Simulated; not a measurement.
# Sn4Ti3, a composed functional: a self-consistent calculation at fixed positions

Program: an electronic-structure code (development build), plane waves with its own PAW datasets. The cell is a known structure type with other elements put in, at an estimated volume. It was generated, and needn't be a real material.

## Input

Lengths are in Å, energies in eV and positions fractional. Keys for the starting density, mixing and convergence are left out.

```yaml
crystal:
  lattice:
    - [0.0, 3.62136, 0.0]
    - [3.62136, 0.0, 0.0]
    - [1.81068, 1.81068, -11.572101]
  atoms:
    - { symbol: Sn, position: [0.43, 0.43, 0.14] }
    - { symbol: Sn, position: [0.57, 0.57, 0.86] }
    - { symbol: Sn, position: [0.135, 0.135, 0.73] }
    - { symbol: Sn, position: [0.865, 0.865, 0.27] }
    - { symbol: Ti, position: [0.0, 0.0, 0.0] }
    - { symbol: Ti, position: [0.295, 0.295, 0.41] }
    - { symbol: Ti, position: [0.705, 0.705, 0.59] }
kpoints:
  mp_grid: { grid: [5, 5, 2], shift: [0.5, 0.5, 0.5] }
magnetization:
  spin_polarized: false
scf:
  occupations: { method: gaussian, width: 0.0847 }
  lower_state_search: "off"
hamiltonian:
  pseudopotentials: { kind: paw }
  xc:
    exchange: { pbe: { weight: 1.0, kappa: 0.962, mu: 0.1136 } }
    correlation: pbe
basis:
  ecutwfc: 420
```

## Result

- Free energy: -31131.0101 eV per cell, -4447.2872 eV per atom (its zero depends on the PAW datasets)
- Energy extrapolated to zero smearing: -31130.9923 eV per cell
- Valence electrons: 92
- k-points at the start of the run: 15
- Spin: not polarised

Electrons near each atom are the smooth valence density's integral over a sphere (radii in Å: Sn 1.40, Ti 1.40). The spheres may overlap, only waves up to 11 Å⁻¹ are summed, and the values aren't ionic charges.

| Atom | Electrons |
|---|---|
| Sn 1 | 12.35 |
| Sn 2 | 12.35 |
| Sn 3 | 12.34 |
| Sn 4 | 12.34 |
| Ti 5 | 10.69 |
| Ti 6 | 10.52 |
| Ti 7 | 10.52 |

Long-wave Fourier components of the smooth valence density, as its integral over the cell times exp(-iG·r), in electrons:

| h k l | d, Å | Re | Im |
|---|---|---|---|
| 0 0 1 | 11.572 | 5.79 | 0.00 |
| 0 0 2 | 5.786 | -8.29 | 0.00 |
| 0 0 3 | 3.857 | 0.83 | 0.00 |
| 0 1 0 | 3.578 | -0.90 | 0.00 |
| 0 1 1 | 3.578 | -0.89 | 0.00 |
| 1 0 0 | 3.578 | -0.90 | 0.00 |
| 1 0 1 | 3.578 | -0.89 | 0.00 |
| 0 1 2 | 3.278 | 0.49 | 0.00 |
| 0 1 -1 | 3.278 | 0.50 | 0.00 |
| 1 0 2 | 3.278 | 0.49 | 0.00 |
| 1 0 -1 | 3.278 | 0.50 | 0.00 |
| 0 0 4 | 2.893 | -2.75 | 0.00 |
| 0 1 3 | 2.852 | -4.63 | 0.00 |
| 0 1 -2 | 2.852 | -4.63 | 0.00 |

This state isn't known to be the ground state.
